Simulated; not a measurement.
# RhSb, r2SCANh: a self-consistent calculation at fixed positions

Program: an electronic-structure code (development build), plane waves with its own PAW datasets. The cell is a known structure type with other elements put in, at an estimated volume. It was generated, and needn't be a real material.

## Input

Lengths are in Å, energies in eV and positions fractional. Keys for the starting density, mixing and convergence are left out.

```yaml
crystal:
  lattice:
    - [0.0, 2.862839, 2.862839]
    - [2.862839, 0.0, 2.862839]
    - [2.862839, 2.862839, 0.0]
  atoms:
    - { symbol: Rh, position: [0.0, 0.0, 0.0] }
    - { symbol: Sb, position: [0.5, 0.5, 0.5] }
kpoints:
  mp_grid: { grid: [3, 3, 3], shift: [0, 0, 0] }
magnetization:
  spin_polarized: false
scf:
  occupations: { method: fermi_dirac }
hamiltonian:
  pseudopotentials: { kind: paw }
  xc: r2scanh
basis:
  ecutwfc: 500
```

## Result

The hybrid ran on the mesh above. Its free energy and density were then corrected to a 5×5×5 mesh, by adding the change that an r2SCAN run showed between the two meshes.

- Free energy: -12913.4920 eV per cell, -6456.7460 eV per atom (its zero depends on the PAW datasets)
- Valence electrons: 32
- k-points at the start of the run: 4
- Spin: not polarised

Electrons near each atom are the smooth valence density's integral over a sphere (radii in Å: Rh 1.40, Sb 1.40). The spheres may overlap, only waves up to 11 Å⁻¹ are summed, and the values aren't ionic charges.

| Atom | Electrons |
|---|---|
| Rh 1 | 16.08 |
| Sb 2 | 12.97 |

Long-wave Fourier components of the smooth valence density, as its integral over the cell times exp(-iG·r), in electrons:

| h k l | d, Å | Re | Im |
|---|---|---|---|
| 0 0 1 | 3.306 | 2.08 | 0.00 |
| 0 1 0 | 3.306 | 2.08 | 0.00 |
| 1 0 0 | 3.306 | 2.08 | 0.00 |
| 1 1 1 | 3.306 | 2.08 | 0.00 |
| 0 1 1 | 2.863 | 18.7 | 0.00 |
| 1 0 1 | 2.863 | 18.7 | 0.00 |
| 1 1 0 | 2.863 | 18.7 | 0.00 |
| 0 1 -1 | 2.024 | 12.8 | 0.00 |
| 1 0 -1 | 2.024 | 12.8 | 0.00 |
| 1 1 2 | 2.024 | 12.8 | 0.00 |
| 1 2 1 | 2.024 | 12.8 | 0.00 |
| 1 -1 0 | 2.024 | 12.8 | 0.00 |
| 2 1 1 | 2.024 | 12.8 | 0.00 |
| 0 1 2 | 1.726 | 0.31 | 0.00 |

This state isn't known to be the ground state.
